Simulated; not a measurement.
# Br4Se4, r2SCAN: a self-consistent calculation at fixed positions

Program: an electronic-structure code (development build), plane waves with its own PAW datasets. The cell is strained, with displaced atoms. It was generated, and needn't be a real material.

## Input

Lengths are in Å, energies in eV and positions fractional. Keys for the starting density, mixing and convergence are left out.

```yaml
crystal:
  lattice:
    - [-14.183214, -0.012783, 0.110477]
    - [-0.023908, -3.215723, 2.637372]
    - [-0.017781, 3.1531, 2.557823]
  atoms:
    - { symbol: Br, position: [0.841794, 0.945999, 0.044073] }
    - { symbol: Br, position: [0.16999, 0.052118, 0.93481] }
    - { symbol: Br, position: [0.667233, 0.432565, 0.572608] }
    - { symbol: Br, position: [0.326938, 0.550651, 0.448661] }
    - { symbol: Se, position: [0.949523, 0.197565, 0.447216] }
    - { symbol: Se, position: [0.051892, 0.427344, 0.189902] }
    - { symbol: Se, position: [0.544966, 0.667063, 0.956444] }
    - { symbol: Se, position: [0.447206, 0.938606, 0.729707] }
kpoints:
  mp_grid: { grid: [2, 5, 5], shift: [0.0, 0.0, 0.5] }
magnetization:
  spin_polarized: false
scf:
  occupations: { method: fermi_dirac, width: 0.0502 }
  lower_state_search: "off"
hamiltonian:
  pseudopotentials: { kind: paw }
  xc: r2scan
basis:
  ecutwfc: 500
```

## Result

- Free energy: -33084.2568 eV per cell, -4135.5321 eV per atom (its zero depends on the PAW datasets)
- Energy extrapolated to zero smearing: -33084.2568 eV per cell
- Valence electrons: 92
- k-points at the start of the run: 26
- Spin: not polarised

Electrons near each atom are the smooth valence density's integral over a sphere (radii in Å: Br 1.40, Se 1.40). The spheres may overlap, only waves up to 11 Å⁻¹ are summed, and the values aren't ionic charges.

| Atom | Electrons |
|---|---|
| Br 1 | 6.08 |
| Br 2 | 6.06 |
| Br 3 | 6.04 |
| Br 4 | 6.01 |
| Se 5 | 15.17 |
| Se 6 | 15.17 |
| Se 7 | 15.16 |
| Se 8 | 15.10 |

Long-wave Fourier components of the smooth valence density, as its integral over the cell times exp(-iG·r), in electrons:

| h k l | d, Å | Re | Im |
|---|---|---|---|
| 1 0 0 | 14.182 | 0.32 | -1.25 |
| 2 0 0 | 7.091 | 35.4 | 1.15 |
| 3 0 0 | 4.727 | -0.81 | 0.21 |
| 0 1 0 | 4.074 | -1.73 | -2.16 |
| 0 0 1 | 3.977 | 3.35 | 1.08 |
| 1 1 0 | 3.929 | -3.35 | -31.3 |
| 1 -1 0 | 3.902 | -4.83 | 30.0 |
| 1 0 1 | 3.841 | -8.96 | -30.4 |
| 1 0 -1 | 3.818 | -9.53 | 28.3 |
| 2 1 0 | 3.553 | 0.61 | 18.0 |
| 4 0 0 | 3.546 | 7.46 | 1.06 |
| 2 -1 0 | 3.512 | -3.20 | 19.3 |
| 2 0 1 | 3.485 | -2.18 | -16.0 |
| 2 0 -1 | 3.452 | 8.63 | -15.1 |

This state isn't known to be the ground state.
